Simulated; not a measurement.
# Ba3As4Li4, r2SCAN: a self-consistent calculation at fixed positions

Program: an electronic-structure code (development build), plane waves with its own PAW datasets. The cell is a slab in vacuum. It was generated, and needn't be a real material.

## Input

Lengths are in Å, energies in eV and positions fractional. Keys for the starting density, mixing and convergence are left out.

```yaml
crystal:
  lattice:
    - [8.972624, 0.0, 0.0]
    - [3.226438, 6.531066, 0.0]
    - [0.0, 0.0, 12.166286]
  atoms:
    - { symbol: Ba, position: [0.065701, 0.979873, 0.207399] }
    - { symbol: Ba, position: [0.843138, 0.616966, 0.261354] }
    - { symbol: Ba, position: [0.3473, 0.358496, 0.154095] }
    - { symbol: As, position: [0.000791, 0.676516, 0.023992] }
    - { symbol: As, position: [0.044947, 0.320269, 0.026775] }
    - { symbol: As, position: [0.664016, 0.199174, 0.297166] }
    - { symbol: As, position: [0.457197, 0.770345, 0.136767] }
    - { symbol: Li, position: [0.479794, 0.598308, 0.31462] }
    - { symbol: Li, position: [0.471257, 0.994463, 0.311514] }
    - { symbol: Li, position: [0.662165, 0.398276, 0.092926] }
    - { symbol: Li, position: [0.678803, 0.989995, 0.093403] }
kpoints:
  mp_grid: { grid: [3, 3, 1], shift: [0.0, 0.5, 0.0] }
magnetization:
  spin_polarized: false
scf:
  occupations: { method: gaussian, width: 0.0137 }
  lower_state_search: "off"
hamiltonian:
  pseudopotentials: { kind: paw }
  xc: r2scan
basis:
  ecutwfc: 500
```

## Result

- Free energy: -38176.0409 eV per cell, -3470.5492 eV per atom (its zero depends on the PAW datasets)
- Energy extrapolated to zero smearing: -38176.0409 eV per cell
- Valence electrons: 102
- k-points at the start of the run: 5
- Spin: not polarised

Electrons near each atom are the smooth valence density's integral over a sphere (radii in Å: Ba 1.40, As 1.40, Li 1.40). The spheres may overlap, only waves up to 11 Å⁻¹ are summed, and the values aren't ionic charges.

| Atom | Electrons |
|---|---|
| Ba 1 | 7.37 |
| Ba 2 | 7.36 |
| Ba 3 | 7.42 |
| As 4 | 13.96 |
| As 5 | 13.93 |
| As 6 | 14.00 |
| As 7 | 14.01 |
| Li 8 | 2.69 |
| Li 9 | 2.54 |
| Li 10 | 2.55 |
| Li 11 | 2.48 |

Long-wave Fourier components of the smooth valence density, as the integral over the cell of the density times exp(-iG·r), in electrons:

| h k l | d, Å | Re | Im |
|---|---|---|---|
| 0 0 1 | 12.166 | 44.0 | -63.6 |
| 1 0 0 | 8.044 | 6.40 | 5.15 |
| 1 1 0 | 6.737 | -5.38 | 1.67 |
| 1 0 1 | 6.710 | 27.4 | 0.78 |
| 1 0 -1 | 6.710 | 11.2 | -22.2 |
| 0 1 0 | 6.531 | -7.69 | 0.80 |
| 0 0 2 | 6.083 | -5.73 | -25.2 |
| 1 1 1 | 5.893 | -13.1 | -11.0 |
| 1 1 -1 | 5.893 | -15.0 | 1.14 |
| 0 1 1 | 5.754 | -12.5 | 5.82 |
| 0 1 -1 | 5.754 | -11.0 | 10.0 |
| 1 0 2 | 4.852 | 13.2 | -10.9 |
| 1 0 -2 | 4.852 | 40.0 | -11.7 |
| 1 1 2 | 4.515 | -28.8 | 2.33 |

This state isn't known to be the ground state.
